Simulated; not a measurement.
# Ba2V2Te2F2, PBEsol +U with spin-orbit coupling: a self-consistent calculation at fixed positions

Program: an electronic-structure code (development build), plane waves with its own PAW datasets. The cell is a known structure type with other elements put in, at an estimated volume. It was generated, and needn't be a real material.

## Input

Lengths are in Å, energies in eV and positions fractional. Keys for the starting density, mixing and convergence are left out.

```yaml
crystal:
  lattice:
    - [4.411359, 0.0, 0.0]
    - [0.0, 4.411359, 0.0]
    - [0.0, 0.0, 10.037706]
  atoms:
    - { symbol: Ba, position: [0.25, 0.25, 0.33177] }
    - { symbol: Ba, position: [0.75, 0.75, 0.66823] }
    - { symbol: V, position: [0.25, 0.75, 0.0], spin: 2, spin_axis: [0.0, 0.0, 1.0] }
    - { symbol: V, position: [0.75, 0.25, 0.0], spin: -2, spin_axis: [0.0, 0.0, 1.0] }
    - { symbol: Te, position: [0.75, 0.75, 0.1491] }
    - { symbol: Te, position: [0.25, 0.25, 0.8509] }
    - { symbol: F, position: [0.25, 0.75, 0.5] }
    - { symbol: F, position: [0.75, 0.25, 0.5] }
kpoints:
  mp_grid: { grid: [4, 4, 2], shift: [0.0, 0.0, 0.5] }
magnetization:
  noncollinear: true
  spin_orbit: true
scf:
  occupations: { method: fermi_dirac }
hamiltonian:
  pseudopotentials: { kind: paw_fr }
  xc: pbesol
  hubbard:
    projectors: all-electron-ortho-atomic
    sites: [{ species: V, l: d, u_eff: 4.29 }]
basis:
  ecutwfc: 420
```

## Result

- Free energy: -32917.4066 eV per cell, -4114.6758 eV per atom (its zero depends on the PAW datasets)
- Energy extrapolated to zero smearing: -32917.3998 eV per cell
- Valence electrons: 92
- k-points at the start of the run: 32 (the crystal's symmetry wasn't imposed)
- Spin: spinor wavefunctions
- Total spin moment of the cell: about (-0.1, 0.0, 0.0) μB

Electrons near each atom are the smooth valence density's integral over a sphere (radii in Å: Ba 1.40, V 1.40, Te 1.40, F 0.96). The spheres may overlap, only waves up to 11 Å⁻¹ are summed, and the values aren't ionic charges. The spin moments are the program's own, under a smooth weight round each atom that overlaps its neighbours', so an atom can show some of a neighbour's spin and they needn't add up to the total.

| Atom | Electrons | Spin moment (x, y, z), μB |
|---|---|---|
| Ba 1 | 7.32 | 0.00, 0.00, 0.00 |
| Ba 2 | 7.32 | 0.00, 0.00, 0.00 |
| V 3 | 12.19 | -0.02, 0.00, 2.63 |
| V 4 | 12.19 | -0.02, 0.00, -2.63 |
| Te 5 | 14.40 | 0.00, 0.00, 0.00 |
| Te 6 | 14.40 | 0.00, 0.00, 0.00 |
| F 7 | 6.66 | 0.00, 0.00, 0.00 |
| F 8 | 6.66 | 0.00, 0.00, 0.00 |

Eigenvalues of the Hubbard occupation matrices (spin and orbital together):

- V 3 3d: 0.04 0.06 0.06 0.08 0.09 0.11 0.87 0.89 0.93 0.93
- V 4 3d: 0.04 0.06 0.06 0.08 0.09 0.11 0.87 0.89 0.93 0.93

Long-wave Fourier components of the smooth valence density, as its integral over the cell times exp(-iG·r), in electrons:

| h k l | d, Å | Re | Im |
|---|---|---|---|
| 0 0 1 | 10.038 | 20.3 | 0.00 |
| 0 0 2 | 5.019 | 20.4 | 0.00 |
| 0 1 1 | 4.039 | 9.73 | 0.00 |
| 0 1 -1 | 4.039 | -9.73 | 0.00 |
| 1 0 1 | 4.039 | 9.73 | -0.05 |
| 1 0 -1 | 4.039 | -9.73 | 0.05 |
| 0 0 3 | 3.346 | -5.09 | 0.00 |
| 0 1 2 | 3.313 | 26.4 | 0.00 |
| 0 1 -2 | 3.313 | -26.4 | 0.00 |
| 1 0 2 | 3.313 | 26.4 | -0.08 |
| 1 0 -2 | 3.313 | -26.4 | 0.08 |
| 1 1 0 | 3.119 | 1.80 | -0.07 |
| 1 -1 0 | 3.119 | -1.80 | 0.07 |
| 1 1 1 | 2.979 | -1.94 | -0.06 |

This state isn't known to be the ground state.
